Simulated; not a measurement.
# PBO4, r2SCAN: a self-consistent calculation at fixed positions

Program: an electronic-structure code (development build), plane waves with its own PAW datasets. The cell is strained, with displaced atoms. It was generated, and needn't be a real material.

## Input

Lengths are in Å, energies in eV and positions fractional. Keys for the starting density, mixing and convergence are left out.

```yaml
crystal:
  lattice:
    - [0.089088, 4.287433, 0.01548]
    - [4.053547, 0.089088, 0.062567]
    - [2.023367, 2.176397, -3.175344]
  atoms:
    - { symbol: P, position: [0.005355, 0.99532, 0.997506] }
    - { symbol: B, position: [0.756377, 0.254176, 0.493596] }
    - { symbol: O, position: [0.386193, 0.272185, 0.737033] }
    - { symbol: O, position: [0.7248, 0.126467, 0.263652] }
    - { symbol: O, position: [0.87206, 0.987136, 0.746912] }
    - { symbol: O, position: [0.010062, 0.610044, 0.255223] }
kpoints:
  mp_grid: { grid: [5, 5, 6], shift: [0.5, 0.5, 0.5] }
magnetization:
  spin_polarized: false
scf:
  occupations: { method: fermi_dirac }
  lower_state_search: "off"
hamiltonian:
  pseudopotentials: { kind: paw }
  xc: r2scan
basis:
  ecutwfc: 500
```

## Result

- Free energy: -3193.6578 eV per cell, -532.2763 eV per atom (its zero depends on the PAW datasets)
- Energy extrapolated to zero smearing: -3193.6578 eV per cell
- Valence electrons: 32
- k-points at the start of the run: 75
- Spin: not polarised

Electrons near each atom are the smooth valence density's integral over a sphere (radii in Å: P 1.39, B 1.15, O 0.95). The spheres may overlap, only waves up to 11 Å⁻¹ are summed, and the values aren't ionic charges.

| Atom | Electrons |
|---|---|
| P 1 | 11.07 |
| B 2 | 5.95 |
| O 3 | 6.15 |
| O 4 | 6.23 |
| O 5 | 6.19 |
| O 6 | 6.24 |

Long-wave Fourier components of the smooth valence density, as its integral over the cell times exp(-iG·r), in electrons:

| h k l | d, Å | Re | Im |
|---|---|---|---|
| 1 0 0 | 3.575 | 5.94 | 6.23 |
| 1 0 1 | 3.554 | 6.38 | -6.06 |
| 0 1 0 | 3.474 | 5.76 | -6.11 |
| 0 1 1 | 3.380 | 5.63 | 6.43 |
| 0 0 1 | 3.213 | -0.52 | -0.04 |
| 1 1 1 | 3.008 | -0.14 | 0.28 |
| 1 -1 0 | 2.882 | -0.19 | -0.07 |
| 1 1 0 | 2.226 | 1.07 | 11.1 |
| 1 1 2 | 2.167 | 1.21 | -10.2 |
| 1 -1 1 | 2.164 | 1.12 | 10.8 |
| 2 0 1 | 2.142 | -6.93 | -0.06 |
| 1 -1 -1 | 2.127 | 1.19 | -10.6 |
| 0 2 1 | 2.025 | -6.53 | -0.11 |
| 1 0 -1 | 1.921 | -2.26 | 2.18 |

This state isn't known to be the ground state.
